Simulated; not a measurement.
# Mn2Eu2P4K4, BLYP: a self-consistent calculation at fixed positions

Program: an electronic-structure code (development build), plane waves with its own PAW datasets. The cell is a known structure type with other elements put in, at an estimated volume. It was generated, and needn't be a real material.

## Input

Lengths are in Å, energies in eV and positions fractional. Keys for the starting density, mixing and convergence are left out.

```yaml
crystal:
  lattice:
    - [0.0, 0.0, 6.43163716]
    - [6.64465153, 0.0, 0.0]
    - [3.32232577, 7.27967621, -3.21581808]
  atoms:
    - { symbol: Mn, position: [0.75, 0.5, 0.0] }
    - { symbol: Mn, position: [0.25, 0.5, 0.0] }
    - { symbol: Eu, position: [0.25, 0.0, 0.0] }
    - { symbol: Eu, position: [0.75, 0.0, 0.0] }
    - { symbol: P, position: [0.59198, 0.60648, 0.18396] }
    - { symbol: P, position: [0.40802, 0.39352, 0.81604] }
    - { symbol: P, position: [0.90802, 0.79044, 0.81604] }
    - { symbol: P, position: [0.09198, 0.20956, 0.18396] }
    - { symbol: K, position: [0.82476, 0.41737, 0.64952] }
    - { symbol: K, position: [0.17524, 0.58263, 0.35048] }
    - { symbol: K, position: [0.67524, 0.06689, 0.35048] }
    - { symbol: K, position: [0.32476, 0.93311, 0.64952] }
kpoints:
  mp_grid: { grid: [3, 3, 3], shift: [0.0, 0.0, 0.5] }
magnetization:
  spin_polarized: false
scf:
  occupations: { method: fermi_dirac }
  lower_state_search: "off"
hamiltonian:
  pseudopotentials: { kind: paw }
  xc: blyp
basis:
  ecutwfc: 420
```

## Result

- Free energy: -34591.6847 eV per cell, -2882.6404 eV per atom (its zero depends on the PAW datasets)
- Energy extrapolated to zero smearing: -34590.9935 eV per cell
- Valence electrons: 120
- k-points at the start of the run: 8
- Spin: not polarised

Electrons near each atom are the smooth valence density's integral over a sphere (radii in Å: Mn 1.40, Eu 1.40, P 1.39, K 1.40). The spheres may overlap, only waves up to 11 Å⁻¹ are summed, and the values aren't ionic charges.

| Atom | Electrons |
|---|---|
| Mn 1 | 14.39 |
| Mn 2 | 14.39 |
| Eu 3 | 14.93 |
| Eu 4 | 14.93 |
| P 5 | 4.53 |
| P 6 | 4.53 |
| P 7 | 4.53 |
| P 8 | 4.53 |
| K 9 | 7.88 |
| K 10 | 7.88 |
| K 11 | 7.88 |
| K 12 | 7.88 |

Long-wave Fourier components of the smooth valence density, as its integral over the cell times exp(-iG·r), in electrons:

| h k l | d, Å | Re | Im |
|---|---|---|---|
| 0 0 1 | 7.280 | 46.7 | 0.00 |
| 0 1 0 | 6.045 | -2.11 | 0.00 |
| 0 1 1 | 6.045 | -2.11 | 0.00 |
| 0 1 -1 | 3.919 | -0.51 | 0.00 |
| 0 1 2 | 3.919 | -0.51 | 0.00 |
| 1 1 1 | 3.902 | 9.64 | 0.00 |
| 1 1 -1 | 3.902 | -9.64 | 0.00 |
| 1 -1 0 | 3.902 | -9.64 | 0.00 |
| 1 -1 -2 | 3.902 | 9.64 | 0.00 |
| 0 0 2 | 3.640 | 31.3 | 0.00 |
| 0 2 1 | 3.322 | 13.8 | 0.00 |
| 2 0 -1 | 3.216 | -12.0 | 0.00 |
| 0 2 0 | 3.022 | 49.9 | 0.00 |
| 0 2 2 | 3.022 | 49.9 | 0.00 |

A later search on this cell and these settings reached a state 3.6 meV per atom lower, so the state above isn't the ground state.
